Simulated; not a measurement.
# Li2Ti2P2F2, PBE +U with spin-orbit coupling: a self-consistent calculation at fixed positions

Program: an electronic-structure code (development build), plane waves with its own PAW datasets. The cell is a known structure type with other elements put in, at an estimated volume. It was generated, and needn't be a real material.

## Input

Lengths are in Å, energies in eV and positions fractional. Keys for the starting density, mixing and convergence are left out.

```yaml
crystal:
  lattice:
    - [3.691327, 0.0, 0.0]
    - [0.0, 3.691327, 0.0]
    - [0.0, 0.0, 8.394379]
  atoms:
    - { symbol: Li, position: [0.25, 0.25, 0.33343] }
    - { symbol: Li, position: [0.75, 0.75, 0.66657] }
    - { symbol: Ti, position: [0.25, 0.75, 0.0], spin: 1, spin_axis: [0.0, 0.0, 1.0] }
    - { symbol: Ti, position: [0.75, 0.25, 0.0], spin: 1, spin_axis: [0.0, 0.0, 1.0] }
    - { symbol: P, position: [0.75, 0.75, 0.1444] }
    - { symbol: P, position: [0.25, 0.25, 0.8556] }
    - { symbol: F, position: [0.25, 0.75, 0.5] }
    - { symbol: F, position: [0.75, 0.25, 0.5] }
kpoints:
  mp_grid: { grid: [5, 5, 2], shift: [0.5, 0.5, 0.5] }
magnetization:
  noncollinear: true
  spin_orbit: true
scf:
  occupations: { method: fermi_dirac, width: 0.1112 }
hamiltonian:
  pseudopotentials: { kind: paw_fr }
  xc: pbe
  hubbard:
    sites: [{ species: Ti, l: d, u_eff: 1.08 }]
    projectors: all-electron-ortho-atomic
basis:
  ecutwfc: 420
```

## Result

- Free energy: -8536.5287 eV per cell, -1067.0661 eV per atom (its zero depends on the PAW datasets)
- Energy extrapolated to zero smearing: -8536.4578 eV per cell
- Valence electrons: 54
- k-points at the start of the run: 6
- Spin: spinor wavefunctions
- Total spin moment of the cell: about (0.0, 0.0, -0.3) μB

Electrons near each atom are the smooth valence density's integral over a sphere (radii in Å: Li 1.40, Ti 1.40, P 1.39, F 0.96). The spheres may overlap, only waves up to 11 Å⁻¹ are summed, and the values aren't ionic charges. The spin moments are the program's own, under a smooth weight round each atom that overlaps its neighbours', so an atom can show some of a neighbour's spin and they needn't add up to the total.

| Atom | Electrons | Spin moment (x, y, z), μB |
|---|---|---|
| Li 1 | 2.50 | 0.00, 0.00, 0.00 |
| Li 2 | 2.50 | 0.00, 0.00, 0.00 |
| Ti 3 | 12.02 | 0.00, 0.00, 0.00 |
| Ti 4 | 12.02 | 0.00, 0.00, 0.00 |
| P 5 | 5.28 | 0.00, 0.00, 0.00 |
| P 6 | 5.28 | 0.00, 0.00, 0.00 |
| F 7 | 6.59 | 0.00, 0.00, -0.15 |
| F 8 | 6.59 | 0.00, 0.00, -0.15 |

Eigenvalues of the Hubbard occupation matrices (spin and orbital together):

- Ti 3 3d: 0.22 0.22 0.29 0.29 0.32 0.32 0.32 0.32 0.45 0.45
- Ti 4 3d: 0.22 0.22 0.29 0.29 0.32 0.32 0.32 0.32 0.45 0.45

Long-wave Fourier components of the smooth valence density, as its integral over the cell times exp(-iG·r), in electrons:

| h k l | d, Å | Re | Im |
|---|---|---|---|
| 0 0 1 | 8.394 | 11.1 | 0.00 |
| 0 0 2 | 4.197 | 27.6 | 0.00 |
| 0 1 1 | 3.379 | 0.19 | 0.00 |
| 0 1 -1 | 3.379 | -0.19 | 0.00 |
| 1 0 1 | 3.379 | 0.19 | 0.00 |
| 1 0 -1 | 3.379 | -0.19 | 0.00 |
| 0 0 3 | 2.798 | 4.14 | 0.00 |
| 0 1 2 | 2.772 | 6.13 | 0.00 |
| 0 1 -2 | 2.772 | -6.13 | 0.00 |
| 1 0 2 | 2.772 | 6.13 | 0.00 |
| 1 0 -2 | 2.772 | -6.13 | 0.00 |
| 1 1 0 | 2.610 | 17.1 | 0.00 |
| 1 -1 0 | 2.610 | -17.1 | 0.00 |
| 1 1 1 | 2.493 | 2.84 | 0.00 |

This state isn't known to be the ground state.
